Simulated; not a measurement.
# Zn4Nd4Mg2, PBE: a self-consistent calculation at fixed positions

Program: an electronic-structure code (development build), plane waves with its own PAW datasets. The cell is a known structure type with other elements put in, then strained and with its atoms displaced. It was generated, and needn't be a real material.

## Input

Lengths are in Å, energies in eV and positions fractional. Keys for the starting density, mixing and convergence are left out.

```yaml
crystal:
  lattice:
    - [8.181421, 0.055052, -0.043371]
    - [0.055052, 7.797455, -0.123803]
    - [-0.021401, -0.061089, 3.951138]
  atoms:
    - { symbol: Zn, position: [0.358101, 0.881679, 0.012393] }
    - { symbol: Zn, position: [0.121123, 0.365003, 0.003852] }
    - { symbol: Zn, position: [0.606925, 0.162076, 0.037155] }
    - { symbol: Zn, position: [0.850552, 0.633446, 0.042068] }
    - { symbol: Nd, position: [0.190023, 0.663677, 0.4699] }
    - { symbol: Nd, position: [0.296448, 0.185004, 0.571324] }
    - { symbol: Nd, position: [0.809259, 0.352733, 0.488411] }
    - { symbol: Nd, position: [0.673676, 0.836297, 0.574232] }
    - { symbol: Mg, position: [0.997936, 0.986082, 0.002581] }
    - { symbol: Mg, position: [0.489715, 0.503516, 0.994514] }
kpoints:
  mp_grid: { grid: [3, 3, 5], shift: [0.0, 0.0, 0.5] }
magnetization:
  spin_polarized: false
scf:
  occupations: { method: fermi_dirac }
  lower_state_search: "off"
hamiltonian:
  pseudopotentials: { kind: paw }
  xc: pbe
basis:
  ecutwfc: 420
```

## Result

- Free energy: -46442.6670 eV per cell, -4644.2667 eV per atom (its zero depends on the PAW datasets)
- Energy extrapolated to zero smearing: -46441.3978 eV per cell
- Valence electrons: 124
- k-points at the start of the run: 23
- Spin: not polarised

Electrons near each atom are the smooth valence density's integral over a sphere (radii in Å: Zn 1.40, Nd 1.40, Mg 1.40). The spheres may overlap, only waves up to 11 Å⁻¹ are summed, and the values aren't ionic charges.

| Atom | Electrons |
|---|---|
| Zn 1 | 11.26 |
| Zn 2 | 11.35 |
| Zn 3 | 11.22 |
| Zn 4 | 11.31 |
| Nd 5 | 11.52 |
| Nd 6 | 11.60 |
| Nd 7 | 11.53 |
| Nd 8 | 11.50 |
| Mg 9 | 8.84 |
| Mg 10 | 8.90 |

Long-wave Fourier components of the smooth valence density, as its integral over the cell times exp(-iG·r), in electrons:

| h k l | d, Å | Re | Im |
|---|---|---|---|
| 1 0 0 | 8.181 | -1.29 | -1.79 |
| 0 1 0 | 7.794 | -3.34 | -1.07 |
| 1 1 0 | 5.681 | -11.2 | -2.01 |
| 1 -1 0 | 5.605 | -7.65 | -3.77 |
| 2 0 0 | 4.090 | -12.1 | -1.60 |
| 0 0 1 | 3.950 | 21.0 | -0.15 |
| 0 2 0 | 3.897 | -6.33 | 4.01 |
| 2 1 0 | 3.642 | -5.99 | -3.51 |
| 2 -1 0 | 3.602 | 11.7 | 2.10 |
| 1 0 -1 | 3.571 | -3.18 | 2.54 |
| 0 1 -1 | 3.568 | 0.47 | -4.80 |
| 1 0 1 | 3.542 | 0.61 | -3.92 |
| 1 2 0 | 3.537 | 3.19 | 1.91 |
| 1 -2 0 | 3.500 | 1.35 | -2.46 |

This state isn't known to be the ground state.
